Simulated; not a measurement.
# LiS, PBE: a self-consistent calculation at fixed positions

Program: an electronic-structure code (development build), plane waves with its own PAW datasets. The cell is a known structure type with other elements put in, then strained and with its atoms displaced. It was generated, and needn't be a real material.

## Input

Lengths are in Å, energies in eV and positions fractional. Keys for the starting density, mixing and convergence are left out.

```yaml
crystal:
  lattice:
    - [0.027595, 2.532313, 2.512226]
    - [2.462736, -0.005911, 2.545732]
    - [2.438445, 2.541529, 0.018379]
  atoms:
    - { symbol: Li, position: [0.009205, 0.077059, 0.961266] }
    - { symbol: S, position: [0.507246, 0.543882, 0.525925] }
kpoints:
  mp_grid: { grid: [6, 6, 6], shift: [0.5, 0.5, 0.5] }
magnetization:
  spin_polarized: false
scf:
  occupations: { method: gaussian, width: 0.0388 }
  lower_state_search: "off"
hamiltonian:
  pseudopotentials: { kind: paw }
  xc: pbe
basis:
  ecutwfc: 420
```

## Result

- Free energy: -1107.7476 eV per cell, -553.8738 eV per atom (its zero depends on the PAW datasets)
- Energy extrapolated to zero smearing: -1107.7466 eV per cell
- Valence electrons: 9
- k-points at the start of the run: 108
- Spin: not polarised

Electrons near each atom are the smooth valence density's integral over a sphere (radii in Å: Li 1.40, S 1.32). The spheres may overlap, only waves up to 11 Å⁻¹ are summed, and the values aren't ionic charges.

| Atom | Electrons |
|---|---|
| Li 1 | 3.01 |
| S 2 | 5.11 |

Long-wave Fourier components of the smooth valence density, as its integral over the cell times exp(-iG·r), in electrons:

| h k l | d, Å | Re | Im |
|---|---|---|---|
| 0 1 0 | 2.909 | -0.74 | -0.20 |
| 1 1 1 | 2.900 | -0.42 | 0.61 |
| 0 0 1 | 2.870 | -0.60 | 0.85 |
| 1 0 0 | 2.857 | -0.55 | 0.00 |
| 1 0 1 | 2.540 | 3.42 | -0.06 |
| 1 1 0 | 2.519 | 3.12 | -1.43 |
| 0 1 1 | 2.436 | 3.05 | -1.07 |
| 0 1 -1 | 1.794 | 1.46 | -0.97 |
| 2 1 1 | 1.783 | 1.65 | -0.69 |
| 1 2 1 | 1.770 | 1.25 | -1.23 |
| 1 1 2 | 1.760 | 1.67 | -0.30 |
| 1 -1 0 | 1.757 | 1.58 | 0.65 |
| 1 0 -1 | 1.733 | 1.63 | -0.36 |
| 1 -1 1 | 1.529 | 0.96 | 0.77 |

This state isn't known to be the ground state.
